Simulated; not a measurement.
# CeNiGa, a composed functional: a self-consistent calculation at fixed positions

Program: an electronic-structure code (development build), plane waves with its own PAW datasets. The cell is a known structure type with other elements put in, at an estimated volume. It was generated, and needn't be a real material.

## Input

Lengths are in Å, energies in eV and positions fractional. Keys for the starting density, mixing and convergence are left out.

```yaml
crystal:
  lattice:
    - [0.0, 3.044205, 3.044205]
    - [3.044205, 0.0, 3.044205]
    - [3.044205, 3.044205, 0.0]
  atoms:
    - { symbol: Ce, position: [0.5, 0.5, 0.5] }
    - { symbol: Ni, position: [0.25, 0.25, 0.25] }
    - { symbol: Ga, position: [0.0, 0.0, 0.0] }
kpoints:
  mp_grid: { grid: [3, 3, 3], shift: [0, 0, 0] }
magnetization:
  spin_polarized: false
scf:
  occupations: { method: fermi_dirac, width: 0.0983 }
hamiltonian:
  pseudopotentials: { kind: paw }
  xc: { preset: r2scan0, exx: 0.239 }
basis:
  ecutwfc: 500
```

## Result

The hybrid ran on the mesh above. Its free energy and density were then corrected to a 5×5×5 mesh, by adding the change that an r2SCAN run showed between the two meshes.

- Free energy: -16220.9837 eV per cell, -5406.9946 eV per atom (its zero depends on the PAW datasets)
- Valence electrons: 43
- k-points at the start of the run: 4
- Spin: not polarised

Electrons near each atom are the smooth valence density's integral over a sphere (radii in Å: Ce 1.40, Ni 1.38, Ga 1.40). The spheres may overlap, only waves up to 11 Å⁻¹ are summed, and the values aren't ionic charges.

| Atom | Electrons |
|---|---|
| Ce 1 | 9.47 |
| Ni 2 | 18.09 |
| Ga 3 | 12.20 |

Long-wave Fourier components of the smooth valence density, as the integral over the cell of the density times exp(-iG·r), in electrons:

| h k l | d, Å | Re | Im |
|---|---|---|---|
| 0 0 1 | 3.515 | 4.20 | -14.7 |
| 0 1 0 | 3.515 | 4.20 | -14.7 |
| 1 0 0 | 3.515 | 4.20 | -14.7 |
| 1 1 1 | 3.515 | 4.20 | 14.7 |
| 0 1 1 | 3.044 | -0.09 | 0.00 |
| 1 0 1 | 3.044 | -0.09 | 0.00 |
| 1 1 0 | 3.044 | -0.09 | 0.00 |
| 1 2 1 | 2.153 | 20.3 | 0.00 |
| 2 1 1 | 2.153 | 20.3 | 0.00 |
| 0 1 -1 | 2.153 | 20.3 | 0.00 |
| 1 0 -1 | 2.153 | 20.3 | 0.00 |
| 1 1 2 | 2.153 | 20.3 | 0.00 |
| 1 -1 0 | 2.153 | 20.3 | 0.00 |
| 0 1 2 | 1.836 | 5.70 | 9.64 |

This state isn't known to be the ground state. Spin polarisation was switched off, and a magnetic state may lie much lower.
